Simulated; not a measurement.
# Fe4As4Mn4, a composed functional: a self-consistent calculation at fixed positions

Program: an electronic-structure code (development build), plane waves with its own PAW datasets. The cell is strained, with displaced atoms. It was generated, and needn't be a real material.

## Input

Lengths are in Å, energies in eV and positions fractional. Keys for the starting density, mixing and convergence are left out.

```yaml
crystal:
  lattice:
    - [7.439211, -0.059179, -0.259081]
    - [-0.029589, 3.718575, 0.063352]
    - [-0.207475, 0.101466, 5.930376]
  atoms:
    - { symbol: Fe, position: [0.989631, 0.009268, 0.995199] }
    - { symbol: Fe, position: [0.49782, 0.003198, 0.004142] }
    - { symbol: Fe, position: [0.247777, 0.484044, 0.995875] }
    - { symbol: Fe, position: [0.748349, 0.504221, 0.999235] }
    - { symbol: As, position: [0.001725, 0.525287, 0.744092] }
    - { symbol: As, position: [0.506568, 0.515999, 0.746573] }
    - { symbol: As, position: [0.245381, 0.001916, 0.252891] }
    - { symbol: As, position: [0.752172, 0.005224, 0.248732] }
    - { symbol: Mn, position: [0.997592, 0.509668, 0.316705] }
    - { symbol: Mn, position: [0.501435, 0.49742, 0.320944] }
    - { symbol: Mn, position: [0.257588, 0.994733, 0.673939] }
    - { symbol: Mn, position: [0.749648, 0.990242, 0.665031] }
kpoints:
  mp_grid: { grid: [3, 5, 3], shift: [0.5, 0.5, 0.5] }
magnetization:
  spin_polarized: false
scf:
  occupations: { method: fermi_dirac, width: 0.1249 }
  lower_state_search: "off"
hamiltonian:
  pseudopotentials: { kind: paw }
  xc: { exchange: b88, correlation: pbe }
basis:
  ecutwfc: 420
```

## Result

- Free energy: -53039.3075 eV per cell, -4419.9423 eV per atom (its zero depends on the PAW datasets)
- Energy extrapolated to zero smearing: -53038.7524 eV per cell
- Valence electrons: 184
- k-points at the start of the run: 23
- Spin: not polarised

Electrons near each atom are the smooth valence density's integral over a sphere (radii in Å: Fe 1.40, As 1.40, Mn 1.40). The spheres may overlap, only waves up to 11 Å⁻¹ are summed, and the values aren't ionic charges.

| Atom | Electrons |
|---|---|
| Fe 1 | 16.25 |
| Fe 2 | 16.23 |
| Fe 3 | 16.23 |
| Fe 4 | 16.32 |
| As 5 | 14.52 |
| As 6 | 14.55 |
| As 7 | 14.51 |
| As 8 | 14.60 |
| Mn 9 | 14.50 |
| Mn 10 | 14.45 |
| Mn 11 | 14.46 |
| Mn 12 | 14.48 |

Long-wave Fourier components of the smooth valence density, as its integral over the cell times exp(-iG·r), in electrons:

| h k l | d, Å | Re | Im |
|---|---|---|---|
| 1 0 0 | 7.425 | -0.07 | 1.56 |
| 0 0 1 | 5.917 | 32.9 | -0.41 |
| 1 0 -1 | 4.792 | -0.08 | 0.73 |
| 1 0 1 | 4.479 | 0.91 | -0.17 |
| 0 1 0 | 3.717 | 0.23 | 2.12 |
| 2 0 0 | 3.712 | -0.09 | 1.07 |
| 1 -1 0 | 3.342 | 1.55 | -0.99 |
| 1 1 0 | 3.305 | -1.72 | 0.94 |
| 2 0 -1 | 3.248 | 0.81 | -2.09 |
| 0 1 1 | 3.196 | -4.48 | -5.99 |
| 0 1 -1 | 3.101 | 2.66 | 0.70 |
| 2 0 1 | 3.051 | 0.75 | 3.52 |
| 1 -1 -1 | 2.990 | 1.39 | 0.77 |
| 0 0 2 | 2.958 | -18.5 | -1.96 |

This state isn't known to be the ground state.
